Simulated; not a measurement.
# HgPt2I4, a composed functional: a self-consistent calculation at fixed positions

Program: an electronic-structure code (development build), plane waves with its own PAW datasets. The cell is a known structure type with other elements put in, at an estimated volume. It was generated, and needn't be a real material.

## Input

Lengths are in Å, energies in eV and positions fractional. Keys for the starting density, mixing and convergence are left out.

```yaml
crystal:
  lattice:
    - [6.34595, 0.0, 0.0]
    - [0.0, 6.34595, 0.0]
    - [0.0, 0.0, 6.34595]
  atoms:
    - { symbol: Hg, position: [0.0, 0.0, 0.0] }
    - { symbol: Pt, position: [0.0, 0.5, 0.5] }
    - { symbol: Pt, position: [0.5, 0.0, 0.5] }
    - { symbol: I, position: [0.27, 0.27, 0.225] }
    - { symbol: I, position: [0.27, 0.73, 0.775] }
    - { symbol: I, position: [0.73, 0.73, 0.225] }
    - { symbol: I, position: [0.73, 0.27, 0.775] }
kpoints:
  mp_grid: { grid: [2, 2, 2], shift: [0, 0, 0] }
magnetization:
  spin_polarized: false
scf:
  occupations: { method: fermi_dirac }
hamiltonian:
  pseudopotentials: { kind: paw }
  xc:
    exchange: pbe
    correlation: pbe
    exx: { coeff: 0.251, omega: 0.299 }
basis:
  ecutwfc: 420
```

## Result

The hybrid ran on the mesh above. Its free energy and density were then corrected to a 3×3×3 mesh, by adding the change that a PBE run showed between the two meshes.

- Free energy: -68935.5463 eV per cell, -9847.9352 eV per atom (its zero depends on the PAW datasets)
- Valence electrons: 124
- k-points at the start of the run: 6
- Spin: not polarised

Electrons near each atom are the smooth valence density's integral over a sphere (radii in Å: Hg 1.40, Pt 1.40, I 1.40). The spheres may overlap, only waves up to 11 Å⁻¹ are summed, and the values aren't ionic charges.

| Atom | Electrons |
|---|---|
| Hg 1 | 18.55 |
| Pt 2 | 16.74 |
| Pt 3 | 16.74 |
| I 4 | 15.03 |
| I 5 | 15.03 |
| I 6 | 15.03 |
| I 7 | 15.03 |

Long-wave Fourier components of the smooth valence density, as its integral over the cell times exp(-iG·r), in electrons:

| h k l | d, Å | Re | Im |
|---|---|---|---|
| 0 0 1 | 6.346 | -5.01 | 0.00 |
| 0 1 0 | 6.346 | 10.3 | 0.00 |
| 1 0 0 | 6.346 | 10.3 | 0.00 |
| 0 1 1 | 4.487 | 14.7 | 0.00 |
| 0 1 -1 | 4.487 | 14.7 | 0.00 |
| 1 0 1 | 4.487 | 14.7 | 0.00 |
| 1 0 -1 | 4.487 | 14.7 | 0.00 |
| 1 1 0 | 4.487 | -11.7 | 0.00 |
| 1 -1 0 | 4.487 | -11.7 | 0.00 |
| 1 1 1 | 3.664 | 40.0 | 45.4 |
| 1 1 -1 | 3.664 | 40.0 | -45.4 |
| 1 -1 1 | 3.664 | 40.0 | -45.4 |
| 1 -1 -1 | 3.664 | 40.0 | 45.4 |
| 0 0 2 | 3.173 | -4.04 | 0.00 |

This state isn't known to be the ground state.
